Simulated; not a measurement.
# Al2AuTe4, r2SCAN: a self-consistent calculation at fixed positions

Program: an electronic-structure code (development build), plane waves with its own PAW datasets. The cell is a known structure type with other elements put in, at an estimated volume. It was generated, and needn't be a real material.

## Input

Lengths are in Å, energies in eV and positions fractional. Keys for the starting density, mixing and convergence are left out.

```yaml
crystal:
  lattice:
    - [0.0, 5.990591, 0.0]
    - [5.990591, 0.0, 0.0]
    - [2.995296, 2.995296, -6.100965]
  atoms:
    - { symbol: Al, position: [0.5, 0.5, 0.0] }
    - { symbol: Au, position: [0.0, 0.0, 0.0] }
    - { symbol: Al, position: [0.75, 0.25, 0.5] }
    - { symbol: Te, position: [0.375, 0.375, 0.75] }
    - { symbol: Te, position: [0.625, 0.125, 0.25] }
    - { symbol: Te, position: [0.875, 0.875, 0.75] }
    - { symbol: Te, position: [0.125, 0.625, 0.25] }
kpoints:
  mp_grid: { grid: [4, 4, 3], shift: [0.0, 0.0, 0.0] }
magnetization:
  spin_polarized: false
scf:
  occupations: { method: fermi_dirac, width: 0.1136 }
  lower_state_search: "off"
hamiltonian:
  pseudopotentials: { kind: paw }
  xc: r2scan
basis:
  ecutwfc: 500
```

## Result

- Free energy: -42225.8728 eV per cell, -6032.2675 eV per atom (its zero depends on the PAW datasets)
- Energy extrapolated to zero smearing: -42225.7855 eV per cell
- Valence electrons: 89
- k-points at the start of the run: 26
- Spin: not polarised

Electrons near each atom are the smooth valence density's integral over a sphere (radii in Å: Al 1.40, Au 1.40, Te 1.40). The spheres may overlap, only waves up to 11 Å⁻¹ are summed, and the values aren't ionic charges.

| Atom | Electrons |
|---|---|
| Al 1 | 2.09 |
| Au 2 | 18.04 |
| Al 3 | 2.10 |
| Te 4 | 14.22 |
| Te 5 | 14.22 |
| Te 6 | 14.22 |
| Te 7 | 14.22 |

Long-wave Fourier components of the smooth valence density, as its integral over the cell times exp(-iG·r), in electrons:

| h k l | d, Å | Re | Im |
|---|---|---|---|
| 0 0 1 | 6.101 | 16.7 | 0.00 |
| 0 1 0 | 5.378 | 14.5 | -1.64 |
| 1 0 0 | 5.378 | 14.5 | 1.64 |
| 0 1 1 | 5.378 | 14.5 | 1.64 |
| 1 0 1 | 5.378 | 14.5 | -1.64 |
| 1 1 1 | 4.236 | 14.6 | 0.00 |
| 1 -1 0 | 4.236 | 14.6 | 0.00 |
| 1 1 0 | 3.479 | 14.7 | 42.2 |
| 1 1 2 | 3.479 | 14.7 | -42.2 |
| 1 -1 1 | 3.479 | 14.7 | 42.2 |
| 1 -1 -1 | 3.479 | 14.7 | -42.2 |
| 0 1 -1 | 3.365 | 12.2 | 0.56 |
| 1 0 -1 | 3.365 | 12.2 | -0.56 |
| 0 1 2 | 3.365 | 12.2 | -0.56 |

This state isn't known to be the ground state.
